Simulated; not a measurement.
# Si8Hf8, r2SCAN: a self-consistent calculation at fixed positions

Program: an electronic-structure code (development build), plane waves with its own PAW datasets. The cell is a known structure type with other elements put in, at an estimated volume. It was generated, and needn't be a real material.

## Input

Lengths are in Å, energies in eV and positions fractional. Keys for the starting density, mixing and convergence are left out.

```yaml
crystal:
  lattice:
    - [0.0, 0.0, 6.191032]
    - [5.041331, -5.041331, 3.095516]
    - [5.041331, 5.041331, -3.095516]
  atoms:
    - { symbol: Si, position: [0.5467, 0.1583, 0.0635] }
    - { symbol: Si, position: [0.205, 0.4365, 0.1583] }
    - { symbol: Si, position: [0.1415, 0.3417, 0.4365] }
    - { symbol: Si, position: [0.9832, 0.0635, 0.3417] }
    - { symbol: Si, position: [0.4533, 0.8417, 0.9365] }
    - { symbol: Si, position: [0.795, 0.5635, 0.8417] }
    - { symbol: Si, position: [0.8585, 0.6583, 0.5635] }
    - { symbol: Si, position: [0.0168, 0.9365, 0.6583] }
    - { symbol: Hf, position: [0.943, 0.197, 0.967] }
    - { symbol: Hf, position: [0.64, 0.533, 0.197] }
    - { symbol: Hf, position: [0.673, 0.303, 0.533] }
    - { symbol: Hf, position: [0.476, 0.967, 0.303] }
    - { symbol: Hf, position: [0.057, 0.803, 0.033] }
    - { symbol: Hf, position: [0.36, 0.467, 0.803] }
    - { symbol: Hf, position: [0.327, 0.697, 0.467] }
    - { symbol: Hf, position: [0.524, 0.033, 0.697] }
kpoints:
  mp_grid: { grid: [4, 3, 3], shift: [0.5, 0.5, 0.5] }
magnetization:
  spin_polarized: false
scf:
  occupations: { method: fermi_dirac }
  lower_state_search: "off"
hamiltonian:
  pseudopotentials: { kind: paw }
  xc: r2scan
basis:
  ecutwfc: 500
```

## Result

- Free energy: -130980.5837 eV per cell, -8186.2865 eV per atom (its zero depends on the PAW datasets)
- Energy extrapolated to zero smearing: -130980.4502 eV per cell
- Valence electrons: 240
- k-points at the start of the run: 18
- Spin: not polarised

Electrons near each atom are the smooth valence density's integral over a sphere (radii in Å: Si 1.40, Hf 1.40). The spheres may overlap, only waves up to 11 Å⁻¹ are summed, and the values aren't ionic charges.

| Atom | Electrons |
|---|---|
| Si 1 | 3.33 |
| Si 2 | 3.33 |
| Si 3 | 3.33 |
| Si 4 | 3.33 |
| Si 5 | 3.33 |
| Si 6 | 3.33 |
| Si 7 | 3.33 |
| Si 8 | 3.33 |
| Hf 9 | 23.94 |
| Hf 10 | 23.94 |
| Hf 11 | 23.94 |
| Hf 12 | 23.94 |
| Hf 13 | 23.94 |
| Hf 14 | 23.94 |
| Hf 15 | 23.94 |
| Hf 16 | 23.94 |

Long-wave Fourier components of the smooth valence density, as its integral over the cell times exp(-iG·r), in electrons:

| h k l | d, Å | Re | Im |
|---|---|---|---|
| 1 0 0 | 5.276 | -46.8 | 0.00 |
| 1 0 -1 | 5.276 | 46.8 | 0.00 |
| 1 1 0 | 5.276 | 46.8 | 0.00 |
| 1 1 -1 | 5.276 | 46.8 | 0.00 |
| 0 1 1 | 5.041 | 27.9 | 0.00 |
| 0 1 -1 | 5.041 | -27.9 | 0.00 |
| 1 0 1 | 3.645 | 61.3 | 0.00 |
| 1 0 -2 | 3.645 | 34.2 | 0.00 |
| 1 1 1 | 3.645 | -34.2 | 0.00 |
| 1 1 -2 | 3.645 | 61.3 | 0.00 |
| 1 2 0 | 3.645 | -61.3 | 0.00 |
| 1 2 -1 | 3.645 | -34.2 | 0.00 |
| 1 -1 0 | 3.645 | -34.2 | 0.00 |
| 1 -1 -1 | 3.645 | 61.3 | 0.00 |

This state isn't known to be the ground state.
